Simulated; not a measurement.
# Se2O8Cd4, a composed functional: a self-consistent calculation at fixed positions

Program: an electronic-structure code (development build), plane waves with its own PAW datasets. The cell is a known structure type with other elements put in, at an estimated volume. It was generated, and needn't be a real material.

## Input

Lengths are in Å, energies in eV and positions fractional. Keys for the starting density, mixing and convergence are left out.

```yaml
crystal:
  lattice:
    - [6.274693, 0.0, 0.0]
    - [0.0, 4.532102, 0.0]
    - [-0.14362, 0.0, 8.396057]
  atoms:
    - { symbol: Se, position: [0.5, 0.551, 0.75] }
    - { symbol: Se, position: [0.5, 0.449, 0.25] }
    - { symbol: O, position: [0.72, 0.38, 0.259] }
    - { symbol: O, position: [0.28, 0.38, 0.241] }
    - { symbol: O, position: [0.28, 0.62, 0.741] }
    - { symbol: O, position: [0.72, 0.62, 0.759] }
    - { symbol: Cd, position: [0.1939, 0.0419, 0.0138] }
    - { symbol: Cd, position: [0.8061, 0.0419, 0.4862] }
    - { symbol: Cd, position: [0.8061, 0.9581, 0.9862] }
    - { symbol: Cd, position: [0.1939, 0.9581, 0.5138] }
    - { symbol: O, position: [0.506, 0.769, 0.093] }
    - { symbol: O, position: [0.494, 0.769, 0.407] }
    - { symbol: O, position: [0.494, 0.231, 0.907] }
    - { symbol: O, position: [0.506, 0.231, 0.593] }
kpoints:
  mp_grid: { grid: [3, 4, 2], shift: [0.5, 0.5, 0.5] }
magnetization:
  spin_polarized: false
scf:
  occupations: { method: methfessel_paxton, width: 0.0116 }
  lower_state_search: "off"
hamiltonian:
  pseudopotentials: { kind: paw }
  xc: { exchange: r2scan, correlation: pbesol }
basis:
  ecutwfc: 500
```

## Result

- Free energy: -48614.0778 eV per cell, -3472.4341 eV per atom (its zero depends on the PAW datasets)
- Energy extrapolated to zero smearing: -48614.0778 eV per cell
- Valence electrons: 160
- k-points at the start of the run: 6
- Spin: not polarised

Electrons near each atom are the smooth valence density's integral over a sphere (radii in Å: Se 1.40, O 0.95, Cd 1.40). The spheres may overlap, only waves up to 11 Å⁻¹ are summed, and the values aren't ionic charges.

| Atom | Electrons |
|---|---|
| Se 1 | 19.06 |
| Se 2 | 19.06 |
| O 3 | 6.20 |
| O 4 | 6.20 |
| O 5 | 6.20 |
| O 6 | 6.20 |
| Cd 7 | 18.72 |
| Cd 8 | 18.72 |
| Cd 9 | 18.72 |
| Cd 10 | 18.72 |
| O 11 | 5.63 |
| O 12 | 5.63 |
| O 13 | 5.63 |
| O 14 | 5.63 |

Long-wave Fourier components of the smooth valence density, as its integral over the cell times exp(-iG·r), in electrons:

| h k l | d, Å | Re | Im |
|---|---|---|---|
| 1 0 0 | 6.274 | -30.2 | 0.00 |
| 0 1 0 | 4.532 | 26.5 | 0.00 |
| 0 0 2 | 4.198 | 26.0 | 0.00 |
| 0 1 1 | 3.988 | -11.5 | 0.00 |
| 0 1 -1 | 3.988 | 11.5 | 0.00 |
| 1 1 0 | 3.674 | 43.1 | 0.00 |
| 1 -1 0 | 3.674 | 43.1 | 0.00 |
| 1 0 -2 | 3.517 | 50.2 | 0.00 |
| 1 0 2 | 3.462 | 28.1 | 0.00 |
| 1 1 -1 | 3.378 | -13.6 | 0.00 |
| 1 -1 -1 | 3.378 | 13.6 | 0.00 |
| 1 1 1 | 3.353 | -16.9 | 0.00 |
| 1 -1 1 | 3.353 | 16.9 | 0.00 |
| 2 0 0 | 3.137 | -18.6 | 0.00 |

This state isn't known to be the ground state.
